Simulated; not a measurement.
# Hg2Yb2Ge2, r2SCAN: a self-consistent calculation at fixed positions

Program: an electronic-structure code (development build), plane waves with its own PAW datasets. The cell is a known structure type with other elements put in, then strained and with its atoms displaced. It was generated, and needn't be a real material.

## Input

Lengths are in Å, energies in eV and positions fractional. Keys for the starting density, mixing and convergence are left out.

```yaml
crystal:
  lattice:
    - [2.245841, 4.04772, 0.019401]
    - [-2.302763, 4.080584, -0.062399]
    - [0.13665, -0.041472, 7.543084]
  atoms:
    - { symbol: Hg, position: [0.327638, 0.380944, 0.719189] }
    - { symbol: Hg, position: [0.685606, 0.685341, 0.220602] }
    - { symbol: Yb, position: [0.946674, 0.029908, 0.043248] }
    - { symbol: Yb, position: [0.987471, 0.999413, 0.459671] }
    - { symbol: Ge, position: [0.326881, 0.382263, 0.268712] }
    - { symbol: Ge, position: [0.708229, 0.709415, 0.758256] }
kpoints:
  mp_grid: { grid: [5, 5, 3], shift: [0.5, 0.5, 0.5] }
magnetization:
  spin_polarized: false
scf:
  occupations: { method: gaussian, width: 0.0599 }
  lower_state_search: standard
hamiltonian:
  pseudopotentials: { kind: paw }
  xc: r2scan
basis:
  ecutwfc: 500
```

## Result

- Free energy: -63875.0593 eV per cell, -10645.8432 eV per atom (its zero depends on the PAW datasets)
- Energy extrapolated to zero smearing: -63875.0572 eV per cell
- Valence electrons: 116
- k-points at the start of the run: 38
- Spin: not polarised

Electrons near each atom are the smooth valence density's integral over a sphere (radii in Å: Hg 1.40, Yb 1.40, Ge 1.40). The spheres may overlap, only waves up to 11 Å⁻¹ are summed, and the values aren't ionic charges.

| Atom | Electrons |
|---|---|
| Hg 1 | 18.71 |
| Hg 2 | 18.82 |
| Yb 3 | 22.09 |
| Yb 4 | 22.08 |
| Ge 5 | 13.11 |
| Ge 6 | 12.94 |

Long-wave Fourier components of the smooth valence density, as its integral over the cell times exp(-iG·r), in electrons:

| h k l | d, Å | Re | Im |
|---|---|---|---|
| 0 0 1 | 7.539 | -1.13 | -11.5 |
| 1 1 0 | 4.064 | 10.7 | 13.5 |
| 0 1 0 | 3.991 | 9.26 | 3.45 |
| 1 0 0 | 3.944 | 15.4 | 9.13 |
| 0 0 2 | 3.770 | -16.7 | -7.77 |
| 1 1 -1 | 3.593 | 5.49 | 4.93 |
| 0 1 -1 | 3.582 | -2.60 | 11.3 |
| 1 1 1 | 3.562 | -8.47 | -14.8 |
| 1 0 1 | 3.533 | 7.06 | 2.81 |
| 0 1 1 | 3.475 | 5.21 | -6.46 |
| 1 0 -1 | 3.458 | -7.53 | 18.5 |
| 0 1 -2 | 2.792 | 48.3 | -10.6 |
| 1 1 -2 | 2.778 | 47.3 | -5.82 |
| 1 0 2 | 2.761 | 45.1 | 6.51 |

This state isn't known to be the ground state.
